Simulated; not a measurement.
# Cu4Sc2, a composed functional: a self-consistent calculation at fixed positions

Program: an electronic-structure code (development build), plane waves with its own PAW datasets. The cell is a known structure type with other elements put in, then strained and with its atoms displaced. It was generated, and needn't be a real material.

## Input

Lengths are in Å, energies in eV and positions fractional. Keys for the starting density, mixing and convergence are left out.

```yaml
crystal:
  lattice:
    - [-2.098952, 3.35968, 3.557833]
    - [4.255291, 0.016057, 0.018691]
    - [2.124709, 3.360465, -3.543358]
  atoms:
    - { symbol: Cu, position: [0.197975, 0.162472, 0.89907], spin: 1.0 }
    - { symbol: Cu, position: [0.61759, 0.147004, 0.300032], spin: 1.0 }
    - { symbol: Cu, position: [0.783143, 0.84505, 0.116628], spin: 1.0 }
    - { symbol: Cu, position: [0.385278, 0.83874, 0.710919], spin: 1.0 }
    - { symbol: Sc, position: [0.787763, 0.522028, 0.714856] }
    - { symbol: Sc, position: [0.228009, 0.459572, 0.287031] }
kpoints:
  mp_grid: { grid: [4, 5, 4], shift: [0, 0, 0] }
magnetization:
  spin_polarized: true
scf:
  occupations: { method: fermi_dirac, width: 0.0253 }
hamiltonian:
  pseudopotentials: { kind: paw }
  xc:
    exchange: pbe
    correlation: pbe
    exx: [{ coeff: 0.181, omega: 0.594 }, { coeff: 0.047 }]
basis:
  ecutwfc: 420
```

## Result

- Free energy: -30770.6982 eV per cell, -5128.4497 eV per atom (its zero depends on the PAW datasets)
- Energy extrapolated to zero smearing: -30770.6953 eV per cell
- Valence electrons: 98
- k-points at the start of the run: 42
- Spin: collinear
- Total spin moment of the cell: about 0.1 μB

Electrons near each atom are the smooth valence density's integral over a sphere (radii in Å: Cu 1.40, Sc 1.40). The spheres may overlap, only waves up to 11 Å⁻¹ are summed, and the values aren't ionic charges. The spin moments are the program's own, from other spheres that don't overlap.

| Atom | Electrons | Spin moment, μB |
|---|---|---|
| Cu 1 | 18.64 | 0.00 |
| Cu 2 | 18.66 | 0.00 |
| Cu 3 | 18.68 | 0.00 |
| Cu 4 | 18.65 | 0.00 |
| Sc 5 | 9.26 | 0.02 |
| Sc 6 | 9.27 | 0.02 |

Long-wave Fourier components of the smooth valence density, as its integral over the cell times exp(-iG·r), in electrons:

| h k l | d, Å | Re | Im |
|---|---|---|---|
| 1 0 0 | 4.897 | -13.3 | 0.60 |
| 0 0 1 | 4.877 | 13.2 | -0.96 |
| 0 1 0 | 3.667 | 20.8 | -0.44 |
| 1 -1 -1 | 3.638 | 18.7 | 3.44 |
| 0 1 1 | 3.607 | 0.45 | -2.48 |
| 1 -1 0 | 3.583 | -0.51 | 4.12 |
| 1 0 -1 | 3.560 | -13.1 | -2.31 |
| 1 0 1 | 3.360 | 37.4 | -0.12 |
| 1 1 0 | 2.546 | -18.4 | -0.54 |
| 0 1 -1 | 2.532 | 18.3 | 1.54 |
| 1 -1 -2 | 2.522 | 20.4 | -0.65 |
| 2 -1 -1 | 2.519 | -15.8 | -2.90 |
| 1 1 1 | 2.488 | 33.4 | 0.07 |
| 0 1 2 | 2.474 | 33.3 | -2.53 |

This state isn't known to be the ground state.
